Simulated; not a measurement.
# Zr2Zn4, a composed functional: a self-consistent calculation at fixed positions

Program: an electronic-structure code (development build), plane waves with its own PAW datasets. The cell is a known structure type with other elements put in, then strained and with its atoms displaced. It was generated, and needn't be a real material.

## Input

Lengths are in Å, energies in eV and positions fractional. Keys for the starting density, mixing and convergence are left out.

```yaml
crystal:
  lattice:
    - [0.045048, 3.637232, 3.635705]
    - [3.712031, 0.067922, 3.61283]
    - [3.691322, 3.593648, 0.088631]
  atoms:
    - { symbol: Zr, position: [0.007701, 0.029012, 0.941207] }
    - { symbol: Zr, position: [0.234027, 0.287578, 0.235761] }
    - { symbol: Zn, position: [0.633202, 0.660358, 0.636541] }
    - { symbol: Zn, position: [0.148775, 0.650103, 0.622274] }
    - { symbol: Zn, position: [0.633165, 0.670092, 0.058549] }
    - { symbol: Zn, position: [0.59633, 0.154019, 0.62179] }
kpoints:
  mp_grid: { grid: [4, 4, 5], shift: [0.5, 0.0, 0.5] }
magnetization:
  spin_polarized: false
scf:
  occupations: { method: methfessel_paxton, width: 0.0188 }
  lower_state_search: "off"
hamiltonian:
  pseudopotentials: { kind: paw }
  xc:
    exchange: { pbe: { weight: 1.0, kappa: 0.848, mu: 0.254 } }
    correlation: { pbe: { weight: 1.0, beta: 0.0425 } }
basis:
  ecutwfc: 420
```

## Result

- Free energy: -21795.0528 eV per cell, -3632.5088 eV per atom (its zero depends on the PAW datasets)
- Energy extrapolated to zero smearing: -21795.0528 eV per cell
- Valence electrons: 72
- k-points at the start of the run: 40
- Spin: not polarised

Electrons near each atom are the smooth valence density's integral over a sphere (radii in Å: Zr 1.40, Zn 1.40). The spheres may overlap, only waves up to 11 Å⁻¹ are summed, and the values aren't ionic charges.

| Atom | Electrons |
|---|---|
| Zr 1 | 10.13 |
| Zr 2 | 10.10 |
| Zn 3 | 11.76 |
| Zn 4 | 11.69 |
| Zn 5 | 11.76 |
| Zn 6 | 11.70 |

Long-wave Fourier components of the smooth valence density, as the integral over the cell of the density times exp(-iG·r), in electrons:

| h k l | d, Å | Re | Im |
|---|---|---|---|
| 1 1 1 | 4.250 | -4.50 | -5.82 |
| 1 0 0 | 4.181 | -6.50 | 3.81 |
| 0 1 0 | 4.143 | -4.10 | 7.45 |
| 0 0 1 | 4.111 | -3.16 | 12.4 |
| 0 1 1 | 3.679 | -3.83 | 2.74 |
| 1 0 1 | 3.580 | -1.62 | 0.48 |
| 1 1 0 | 3.578 | -2.85 | -0.25 |
| 1 2 1 | 2.588 | 9.91 | -1.03 |
| 1 1 2 | 2.574 | 10.3 | 0.23 |
| 2 1 1 | 2.571 | 10.8 | 8.75 |
| 1 -1 0 | 2.558 | 9.39 | 2.48 |
| 1 0 -1 | 2.542 | 9.84 | 4.21 |
| 0 1 -1 | 2.493 | 9.95 | 0.07 |
| 1 2 2 | 2.229 | 11.5 | -12.2 |

This state isn't known to be the ground state.
